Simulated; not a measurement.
# Se4AgIn2, r2SCAN50: a self-consistent calculation at fixed positions

Program: an electronic-structure code (development build), plane waves with its own PAW datasets. The cell is a known structure type with other elements put in, then strained and with its atoms displaced. It was generated, and needn't be a real material.

## Input

Lengths are in Å, energies in eV and positions fractional. Keys for the starting density, mixing and convergence are left out.

```yaml
crystal:
  lattice:
    - [-0.052756, 5.718769, -0.012034]
    - [5.567045, -0.052756, 0.058857]
    - [2.6969, 2.845325, -6.13202]
  atoms:
    - { symbol: Se, position: [0.365505, 0.439493, 0.734643] }
    - { symbol: Se, position: [0.559538, 0.100246, 0.268446] }
    - { symbol: Se, position: [0.85893, 0.858581, 0.774578] }
    - { symbol: Se, position: [0.053444, 0.622997, 0.294612] }
    - { symbol: Ag, position: [0.979359, 0.033562, 0.009912] }
    - { symbol: In, position: [0.784224, 0.293444, 0.455065] }
    - { symbol: In, position: [0.524776, 0.464805, 0.998299] }
kpoints:
  mp_grid: { grid: [2, 2, 2], shift: [0, 0, 0] }
magnetization:
  spin_polarized: false
scf:
  occupations: { method: fermi_dirac }
hamiltonian:
  pseudopotentials: { kind: paw }
  xc: r2scan50
basis:
  ecutwfc: 500
```

## Result

The hybrid ran on the mesh above. Its free energy and density were then corrected to a 4×4×3 mesh, by adding the change that an r2SCAN run showed between the two meshes.

- Free energy: -40732.4079 eV per cell, -5818.9154 eV per atom (its zero depends on the PAW datasets)
- Valence electrons: 109
- k-points at the start of the run: 8
- Spin: not polarised

Electrons near each atom are the smooth valence density's integral over a sphere (radii in Å: Se 1.40, Ag 1.40, In 1.40). The spheres may overlap, only waves up to 11 Å⁻¹ are summed, and the values aren't ionic charges.

| Atom | Electrons |
|---|---|
| Se 1 | 14.99 |
| Se 2 | 15.17 |
| Se 3 | 15.01 |
| Se 4 | 15.53 |
| Ag 5 | 18.14 |
| In 6 | 11.83 |
| In 7 | 11.61 |

Long-wave Fourier components of the smooth valence density, as its integral over the cell times exp(-iG·r), in electrons:

| h k l | d, Å | Re | Im |
|---|---|---|---|
| 0 0 1 | 6.154 | 12.6 | -3.60 |
| 1 0 1 | 5.193 | 7.18 | -4.64 |
| 1 0 0 | 5.178 | 7.95 | 14.7 |
| 0 1 0 | 5.110 | 0.15 | -8.40 |
| 0 1 1 | 5.033 | 5.28 | -1.80 |
| 1 -1 0 | 4.026 | 13.5 | -1.95 |
| 1 1 1 | 3.952 | 13.8 | 10.8 |
| 1 -1 1 | 3.396 | 20.8 | 48.5 |
| 1 1 0 | 3.343 | 18.9 | 38.2 |
| 1 -1 -1 | 3.343 | 45.9 | -41.5 |
| 1 0 2 | 3.340 | 1.30 | 14.8 |
| 0 1 -1 | 3.335 | 16.9 | 8.14 |
| 1 0 -1 | 3.328 | 1.07 | 0.00 |
| 1 1 2 | 3.308 | 29.1 | -46.9 |

This state isn't known to be the ground state.
